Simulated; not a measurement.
# Ba2Zr2F12Pb2Sb2O4Cl2, r2SCAN: a self-consistent calculation at fixed positions

Program: an electronic-structure code (development build), plane waves with its own PAW datasets. The cell is a stack of two films. It was generated, and needn't be a real material.

## Input

Lengths are in Å, energies in eV and positions fractional. Keys for the starting density, mixing and convergence are left out.

```yaml
crystal:
  lattice:
    - [7.018311, -0.000839, 0.000395]
    - [-0.000677, 5.659519, -0.000198]
    - [0.000687, -0.000427, 12.20784]
  atoms:
    - { symbol: Ba, position: [0.943117, 0.985239, 0.407738] }
    - { symbol: Ba, position: [0.641528, 0.898296, 0.129271] }
    - { symbol: Zr, position: [0.458717, 0.460781, 0.402233] }
    - { symbol: Zr, position: [0.140883, 0.445525, 0.133569] }
    - { symbol: F, position: [0.702599, 0.303265, 0.501577] }
    - { symbol: F, position: [0.198569, 0.295633, 0.312899] }
    - { symbol: F, position: [0.881195, 0.60142, 0.035128] }
    - { symbol: F, position: [0.387158, 0.621451, 0.240382] }
    - { symbol: F, position: [0.359407, 0.202674, 0.096525] }
    - { symbol: F, position: [0.945782, 0.199265, 0.179829] }
    - { symbol: F, position: [0.997842, 0.685481, 0.23295] }
    - { symbol: F, position: [0.285512, 0.695633, 0.034786] }
    - { symbol: F, position: [0.243539, 0.717184, 0.45456] }
    - { symbol: F, position: [0.68183, 0.697526, 0.372252] }
    - { symbol: F, position: [0.593092, 0.192358, 0.311906] }
    - { symbol: F, position: [0.307181, 0.188864, 0.494372] }
    - { symbol: Pb, position: [0.404182, 0.656944, 0.595638] }
    - { symbol: Pb, position: [0.000611, 0.172903, 0.698241] }
    - { symbol: Sb, position: [0.247579, 0.673179, 0.877636] }
    - { symbol: Sb, position: [0.50625, 0.159554, 0.819213] }
    - { symbol: O, position: [0.472267, 0.920938, 0.944561] }
    - { symbol: O, position: [0.311033, 0.397287, 0.762561] }
    - { symbol: O, position: [0.317969, 0.913311, 0.762836] }
    - { symbol: O, position: [0.469971, 0.41474, 0.947108] }
    - { symbol: Cl, position: [0.800094, 0.663307, 0.736691] }
    - { symbol: Cl, position: [0.967806, 0.162032, 0.968679] }
kpoints:
  mp_grid: { grid: [3, 3, 2], shift: [0.0, 0.5, 0.5] }
magnetization:
  spin_polarized: false
scf:
  occupations: { method: fermi_dirac }
  lower_state_search: "off"
hamiltonian:
  pseudopotentials: { kind: paw }
  xc: r2scan
basis:
  ecutwfc: 500
```

## Result

- Free energy: -71339.6137 eV per cell, -2743.8313 eV per atom (its zero depends on the PAW datasets)
- Energy extrapolated to zero smearing: -71339.5202 eV per cell
- Valence electrons: 224
- k-points at the start of the run: 9
- Spin: not polarised

Electrons near each atom are the smooth valence density's integral over a sphere (radii in Å: Ba 1.40, Zr 1.40, F 0.96, Pb 1.40, Sb 1.40, O 0.95, Cl 1.28). The spheres may overlap, only waves up to 11 Å⁻¹ are summed, and the values aren't ionic charges.

| Atom | Electrons |
|---|---|
| Ba 1 | 7.30 |
| Ba 2 | 7.32 |
| Zr 3 | 9.93 |
| Zr 4 | 9.83 |
| F 5 | 6.70 |
| F 6 | 6.73 |
| F 7 | 6.69 |
| F 8 | 6.74 |
| F 9 | 6.72 |
| F 10 | 6.75 |
| F 11 | 6.74 |
| F 12 | 6.84 |
| F 13 | 6.79 |
| F 14 | 6.75 |
| F 15 | 6.72 |
| F 16 | 6.70 |
| Pb 17 | 11.98 |
| Pb 18 | 11.67 |
| Sb 19 | 13.27 |
| Sb 20 | 13.27 |
| O 21 | 5.66 |
| O 22 | 5.69 |
| O 23 | 5.73 |
| O 24 | 5.53 |
| Cl 25 | 6.13 |
| Cl 26 | 6.17 |

Long-wave Fourier components of the smooth valence density, as its integral over the cell times exp(-iG·r), in electrons:

| h k l | d, Å | Re | Im |
|---|---|---|---|
| 0 0 1 | 12.208 | 9.39 | -6.62 |
| 1 0 0 | 7.018 | -22.9 | -38.6 |
| 0 0 2 | 6.104 | -4.50 | 14.6 |
| 1 0 1 | 6.085 | 16.6 | -20.0 |
| 1 0 -1 | 6.084 | -3.20 | 2.08 |
| 0 1 0 | 5.660 | -18.3 | -5.38 |
| 0 1 -1 | 5.135 | 1.72 | -7.06 |
| 0 1 1 | 5.134 | 2.01 | 17.6 |
| 1 0 2 | 4.606 | -7.68 | -26.3 |
| 1 0 -2 | 4.606 | -13.7 | 22.0 |
| 1 -1 0 | 4.406 | -1.26 | 21.6 |
| 1 1 0 | 4.405 | 13.4 | 15.1 |
| 0 1 -2 | 4.150 | -5.01 | 7.07 |
| 0 1 2 | 4.150 | -6.75 | 12.3 |

This state isn't known to be the ground state.
